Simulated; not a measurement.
# Bi2O4Cl2Sr2, PBE: a self-consistent calculation at fixed positions

Program: an electronic-structure code (development build), plane waves with its own PAW datasets. The cell is a known structure type with other elements put in, at an estimated volume. It was generated, and needn't be a real material.

## Input

Lengths are in Å, energies in eV and positions fractional. Keys for the starting density, mixing and convergence are left out.

```yaml
crystal:
  lattice:
    - [5.654134, 0.0, 0.0]
    - [2.827067, -6.286151, 0.0]
    - [0.0, 0.0, -5.534926]
  atoms:
    - { symbol: Bi, position: [0.0796, 0.8408, 0.75] }
    - { symbol: Bi, position: [0.9204, 0.1592, 0.25] }
    - { symbol: O, position: [0.247, 0.0, 0.0] }
    - { symbol: O, position: [0.753, 0.0, 0.5] }
    - { symbol: O, position: [0.753, 0.0, 0.0] }
    - { symbol: O, position: [0.247, 0.0, 0.5] }
    - { symbol: Cl, position: [0.7456, 0.5088, 0.75] }
    - { symbol: Cl, position: [0.2544, 0.4912, 0.25] }
    - { symbol: Sr, position: [0.3943, 0.2114, 0.75] }
    - { symbol: Sr, position: [0.6057, 0.7886, 0.25] }
kpoints:
  mp_grid: { grid: [4, 3, 3], shift: [0.0, 0.5, 0.5] }
magnetization:
  spin_polarized: false
scf:
  occupations: { method: fermi_dirac, width: 0.127 }
  lower_state_search: "off"
hamiltonian:
  pseudopotentials: { kind: paw }
  xc: pbe
basis:
  ecutwfc: 420
```

## Result

- Free energy: -36320.1880 eV per cell, -3632.0188 eV per atom (its zero depends on the PAW datasets)
- Energy extrapolated to zero smearing: -36320.1880 eV per cell
- Valence electrons: 88
- k-points at the start of the run: 14
- Spin: not polarised

Electrons near each atom are the smooth valence density's integral over a sphere (radii in Å: Bi 1.40, O 0.95, Cl 1.28, Sr 1.40). The spheres may overlap, only waves up to 11 Å⁻¹ are summed, and the values aren't ionic charges.

| Atom | Electrons |
|---|---|
| Bi 1 | 12.83 |
| Bi 2 | 12.83 |
| O 3 | 5.70 |
| O 4 | 5.70 |
| O 5 | 5.70 |
| O 6 | 5.70 |
| Cl 7 | 6.20 |
| Cl 8 | 6.20 |
| Sr 9 | 8.15 |
| Sr 10 | 8.15 |

Long-wave Fourier components of the smooth valence density, as its integral over the cell times exp(-iG·r), in electrons:

| h k l | d, Å | Re | Im |
|---|---|---|---|
| 0 1 0 | 6.286 | 28.2 | 0.00 |
| 1 0 0 | 5.157 | 8.82 | 0.00 |
| 1 1 0 | 5.157 | 8.82 | 0.00 |
| 0 1 1 | 4.154 | -5.51 | 0.00 |
| 0 1 -1 | 4.154 | 5.51 | 0.00 |
| 1 0 1 | 3.773 | 7.27 | 0.00 |
| 1 0 -1 | 3.773 | -7.27 | 0.00 |
| 1 1 1 | 3.773 | -7.27 | 0.00 |
| 1 1 -1 | 3.773 | 7.27 | 0.00 |
| 1 2 0 | 3.367 | 6.36 | 0.00 |
| 1 -1 0 | 3.367 | 6.36 | 0.00 |
| 0 2 0 | 3.143 | 10.5 | 0.00 |
| 1 2 1 | 2.876 | -29.8 | 0.00 |
| 1 2 -1 | 2.876 | 29.8 | 0.00 |

This state isn't known to be the ground state.
